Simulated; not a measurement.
# Tl2Ho2, PBE: a self-consistent calculation at fixed positions

Program: an electronic-structure code (development build), plane waves with its own PAW datasets. The cell is strained, with displaced atoms. It was generated, and needn't be a real material.

## Input

Lengths are in Å, energies in eV and positions fractional. Keys for the starting density, mixing and convergence are left out.

```yaml
crystal:
  lattice:
    - [7.196382, -0.002123, 0.006016]
    - [-0.001061, 3.600072, -0.001654]
    - [0.003008, -0.001654, 3.590242]
  atoms:
    - { symbol: Tl, position: [0.206307, 0.543324, 0.336815] }
    - { symbol: Tl, position: [0.733379, 0.463087, 0.574959] }
    - { symbol: Ho, position: [0.99858, 0.997313, 0.986143] }
    - { symbol: Ho, position: [0.543401, 0.958307, 0.97368] }
kpoints:
  mp_grid: { grid: [3, 5, 5], shift: [0.0, 0.0, 0.0] }
magnetization:
  spin_polarized: false
scf:
  occupations: { method: fermi_dirac }
  lower_state_search: "off"
hamiltonian:
  pseudopotentials: { kind: paw }
  xc: pbe
basis:
  ecutwfc: 420
```

## Result

- Free energy: -45521.1248 eV per cell, -11380.2812 eV per atom (its zero depends on the PAW datasets)
- Energy extrapolated to zero smearing: -45520.4866 eV per cell
- Valence electrons: 68
- k-points at the start of the run: 38
- Spin: not polarised

Electrons near each atom are the smooth valence density's integral over a sphere (radii in Å: Tl 1.40, Ho 1.40). The spheres may overlap, only waves up to 11 Å⁻¹ are summed, and the values aren't ionic charges.

| Atom | Electrons |
|---|---|
| Tl 1 | 11.58 |
| Tl 2 | 11.69 |
| Ho 3 | 19.25 |
| Ho 4 | 19.19 |

Long-wave Fourier components of the smooth valence density, as its integral over the cell times exp(-iG·r), in electrons:

| h k l | d, Å | Re | Im |
|---|---|---|---|
| 1 0 0 | 7.196 | 2.64 | 5.70 |
| 0 1 0 | 3.600 | 13.9 | 4.53 |
| 2 0 0 | 3.598 | 13.1 | -13.7 |
| 0 0 1 | 3.590 | 18.5 | 0.52 |
| 1 -1 0 | 3.220 | -2.82 | 6.11 |
| 1 1 0 | 3.219 | 2.46 | 0.94 |
| 1 0 1 | 3.215 | -9.83 | -2.10 |
| 1 0 -1 | 3.211 | 10.5 | 4.15 |
| 2 -1 0 | 2.546 | 29.6 | -4.70 |
| 2 1 0 | 2.544 | 33.9 | 0.98 |
| 2 0 1 | 2.544 | 28.4 | 0.89 |
| 0 1 -1 | 2.543 | 29.6 | -1.44 |
| 0 1 1 | 2.541 | 32.3 | 8.71 |
| 2 0 -1 | 2.539 | 30.3 | -7.67 |

This state isn't known to be the ground state.
